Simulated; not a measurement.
# LuVO3, PBE: a self-consistent calculation at fixed positions

Program: an electronic-structure code (development build), plane waves with its own PAW datasets. The cell is a known structure type with other elements put in, at an estimated volume. It was generated, and needn't be a real material.

## Input

Lengths are in Å, energies in eV and positions fractional. Keys for the starting density, mixing and convergence are left out.

```yaml
crystal:
  lattice:
    - [3.865576, 0.0, 0.0]
    - [0.0, 3.865576, 0.0]
    - [0.0, 0.0, 3.865576]
  atoms:
    - { symbol: Lu, position: [0.5, 0.5, 0.5] }
    - { symbol: V, position: [0.0, 0.0, 0.0] }
    - { symbol: O, position: [0.5, 0.0, 0.0] }
    - { symbol: O, position: [0.0, 0.5, 0.0] }
    - { symbol: O, position: [0.0, 0.0, 0.5] }
kpoints:
  mp_grid: { grid: [5, 5, 5], shift: [0.0, 0.0, 0.0] }
magnetization:
  spin_polarized: false
scf:
  occupations: { method: cold, width: 0.2175 }
  lower_state_search: "off"
hamiltonian:
  pseudopotentials: { kind: paw }
  xc: pbe
basis:
  ecutwfc: 420
```

## Result

- Free energy: -19352.1288 eV per cell, -3870.4258 eV per atom (its zero depends on the PAW datasets)
- Energy extrapolated to zero smearing: -19352.1369 eV per cell
- Valence electrons: 56
- k-points at the start of the run: 10
- Spin: not polarised

Electrons near each atom are the smooth valence density's integral over a sphere (radii in Å: Lu 1.40, V 1.40, O 0.95). The spheres may overlap, only waves up to 11 Å⁻¹ are summed, and the values aren't ionic charges.

| Atom | Electrons |
|---|---|
| Lu 1 | 22.55 |
| V 2 | 13.52 |
| O 3 | 5.72 |
| O 4 | 5.72 |
| O 5 | 5.72 |

Long-wave Fourier components of the smooth valence density, as the integral over the cell of the density times exp(-iG·r), in electrons:

| h k l | d, Å | Re | Im |
|---|---|---|---|
| 0 0 1 | 3.866 | -4.57 | 0.00 |
| 0 1 0 | 3.866 | -4.57 | 0.00 |
| 1 0 0 | 3.866 | -4.57 | 0.00 |
| 0 1 1 | 2.733 | 19.7 | 0.00 |
| 0 1 -1 | 2.733 | 19.7 | 0.00 |
| 1 0 1 | 2.733 | 19.7 | 0.00 |
| 1 0 -1 | 2.733 | 19.7 | 0.00 |
| 1 1 0 | 2.733 | 19.7 | 0.00 |
| 1 -1 0 | 2.733 | 19.7 | 0.00 |
| 1 1 1 | 2.232 | -17.9 | 0.00 |
| 1 1 -1 | 2.232 | -17.9 | 0.00 |
| 1 -1 1 | 2.232 | -17.9 | 0.00 |
| 1 -1 -1 | 2.232 | -17.9 | 0.00 |
| 0 0 2 | 1.933 | 26.2 | 0.00 |

This state isn't known to be the ground state.
